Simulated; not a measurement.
# HFe6B6, a composed functional: a self-consistent calculation at fixed positions

Program: an electronic-structure code (development build), plane waves with its own PAW datasets. The cell is a known structure type with other elements put in, then strained and with its atoms displaced. It was generated, and needn't be a real material.

## Input

Lengths are in Å, energies in eV and positions fractional. Keys for the starting density, mixing and convergence are left out.

```yaml
crystal:
  lattice:
    - [4.155644, 0.026895, -0.020747]
    - [-2.054531, 3.634078, 0.027691]
    - [-0.033079, 0.031882, 6.663098]
  atoms:
    - { symbol: H, position: [0.001943, 0.005802, 0.000621] }
    - { symbol: Fe, position: [0.49714, 0.996996, 0.251695] }
    - { symbol: Fe, position: [0.498897, 0.497021, 0.250338] }
    - { symbol: Fe, position: [0.000874, 0.500162, 0.251354] }
    - { symbol: Fe, position: [0.998058, 0.497639, 0.747481] }
    - { symbol: Fe, position: [0.4988, 0.501933, 0.754145] }
    - { symbol: Fe, position: [0.502554, 0.99893, 0.744699] }
    - { symbol: B, position: [0.335739, 0.664783, 0.499674] }
    - { symbol: B, position: [0.662692, 0.338032, 0.49926] }
    - { symbol: B, position: [0.341142, 0.670736, 0.999298] }
    - { symbol: B, position: [0.668985, 0.333644, 0.001384] }
    - { symbol: B, position: [0.007727, 0.002806, 0.164718] }
    - { symbol: B, position: [0.000429, 0.002511, 0.841671] }
kpoints:
  mp_grid: { grid: [5, 5, 3], shift: [0.0, 0.0, 0.5] }
magnetization:
  spin_polarized: false
scf:
  occupations: { method: fermi_dirac }
  lower_state_search: "off"
hamiltonian:
  pseudopotentials: { kind: paw }
  xc: { exchange: { slater: 0.36, rpbe: 0.64 }, correlation: pbe }
basis:
  ecutwfc: 420
```

## Result

- Free energy: -27636.3378 eV per cell, -2125.8721 eV per atom (its zero depends on the PAW datasets)
- Energy extrapolated to zero smearing: -27636.1074 eV per cell
- Valence electrons: 115
- k-points at the start of the run: 38
- Spin: not polarised

Electrons near each atom are the smooth valence density's integral over a sphere (radii in Å: H 0.66, Fe 1.40, B 1.15). The spheres may overlap, only waves up to 11 Å⁻¹ are summed, and the values aren't ionic charges.

| Atom | Electrons |
|---|---|
| H 1 | 1.12 |
| Fe 2 | 17.76 |
| Fe 3 | 17.89 |
| Fe 4 | 17.78 |
| Fe 5 | 17.75 |
| Fe 6 | 17.87 |
| Fe 7 | 17.72 |
| B 8 | 3.18 |
| B 9 | 3.17 |
| B 10 | 3.18 |
| B 11 | 3.17 |
| B 12 | 3.33 |
| B 13 | 3.35 |

Long-wave Fourier components of the smooth valence density, as its integral over the cell times exp(-iG·r), in electrons:

| h k l | d, Å | Re | Im |
|---|---|---|---|
| 0 0 1 | 6.663 | 2.88 | -0.10 |
| 0 1 0 | 3.647 | -24.5 | 0.02 |
| 1 0 0 | 3.631 | -24.5 | -0.18 |
| 1 -1 0 | 3.591 | -24.2 | 0.48 |
| 0 0 2 | 3.331 | -67.1 | 0.02 |
| 0 1 1 | 3.212 | 1.74 | -0.07 |
| 1 0 -1 | 3.193 | 2.82 | 0.01 |
| 0 1 -1 | 3.186 | 1.83 | -0.02 |
| 1 0 1 | 3.183 | 1.51 | -0.01 |
| 1 -1 -1 | 3.179 | 3.92 | 0.06 |
| 1 -1 1 | 3.143 | 2.49 | 0.03 |
| 0 1 2 | 2.472 | 18.1 | -0.90 |
| 1 0 -2 | 2.459 | 18.0 | 0.38 |
| 1 -1 -2 | 2.459 | 18.2 | -1.57 |

This state isn't known to be the ground state.
